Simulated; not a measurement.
# CSi2, r2SCAN: a self-consistent calculation at fixed positions

Program: an electronic-structure code (development build), plane waves with its own PAW datasets. The cell is a known structure type with other elements put in, at an estimated volume. It was generated, and needn't be a real material.

## Input

Lengths are in Å, energies in eV and positions fractional. Keys for the starting density, mixing and convergence are left out.

```yaml
crystal:
  lattice:
    - [3.381047, 0.0, 0.0]
    - [-1.690523, 2.928076, 0.0]
    - [0.0, 0.0, 3.586458]
  atoms:
    - { symbol: C, position: [0.0, 0.0, 0.0] }
    - { symbol: Si, position: [0.3333, 0.6667, 0.5] }
    - { symbol: Si, position: [0.6666, 0.3333, 0.5] }
kpoints:
  mp_grid: { grid: [6, 6, 5], shift: [0.0, 0.0, 0.0] }
magnetization:
  spin_polarized: false
scf:
  occupations: { method: fermi_dirac, width: 0.0104 }
  lower_state_search: "off"
hamiltonian:
  pseudopotentials: { kind: paw }
  xc: r2scan
basis:
  ecutwfc: 500
```

## Result

- Free energy: -1520.5529 eV per cell, -506.8510 eV per atom (its zero depends on the PAW datasets)
- Energy extrapolated to zero smearing: -1520.5524 eV per cell
- Valence electrons: 12
- k-points at the start of the run: 39
- Spin: not polarised

Electrons near each atom are the smooth valence density's integral over a sphere (radii in Å: C 1.06, Si 1.40). The spheres may overlap, only waves up to 11 Å⁻¹ are summed, and the values aren't ionic charges.

| Atom | Electrons |
|---|---|
| C 1 | 3.26 |
| Si 2 | 4.52 |
| Si 3 | 4.52 |

Long-wave Fourier components of the smooth valence density, as its integral over the cell times exp(-iG·r), in electrons:

| h k l | d, Å | Re | Im |
|---|---|---|---|
| 0 0 1 | 3.587 | -0.72 | 0.00 |
| 0 1 0 | 2.928 | 1.16 | 0.00 |
| 1 -1 0 | 2.928 | 1.16 | 0.00 |
| 1 0 0 | 2.928 | 1.16 | 0.00 |
| 0 1 1 | 2.268 | 1.85 | 0.00 |
| 0 1 -1 | 2.268 | 1.85 | 0.00 |
| 1 -1 1 | 2.268 | 1.85 | 0.00 |
| 1 -1 -1 | 2.268 | 1.85 | 0.00 |
| 1 0 1 | 2.268 | 1.85 | 0.00 |
| 1 0 -1 | 2.268 | 1.85 | 0.00 |
| 0 0 2 | 1.793 | 0.95 | 0.00 |
| 1 -2 0 | 1.690 | 0.05 | 0.00 |
| 1 1 0 | 1.690 | 0.05 | 0.00 |
| 2 -1 0 | 1.690 | 0.05 | 0.00 |

This state isn't known to be the ground state.
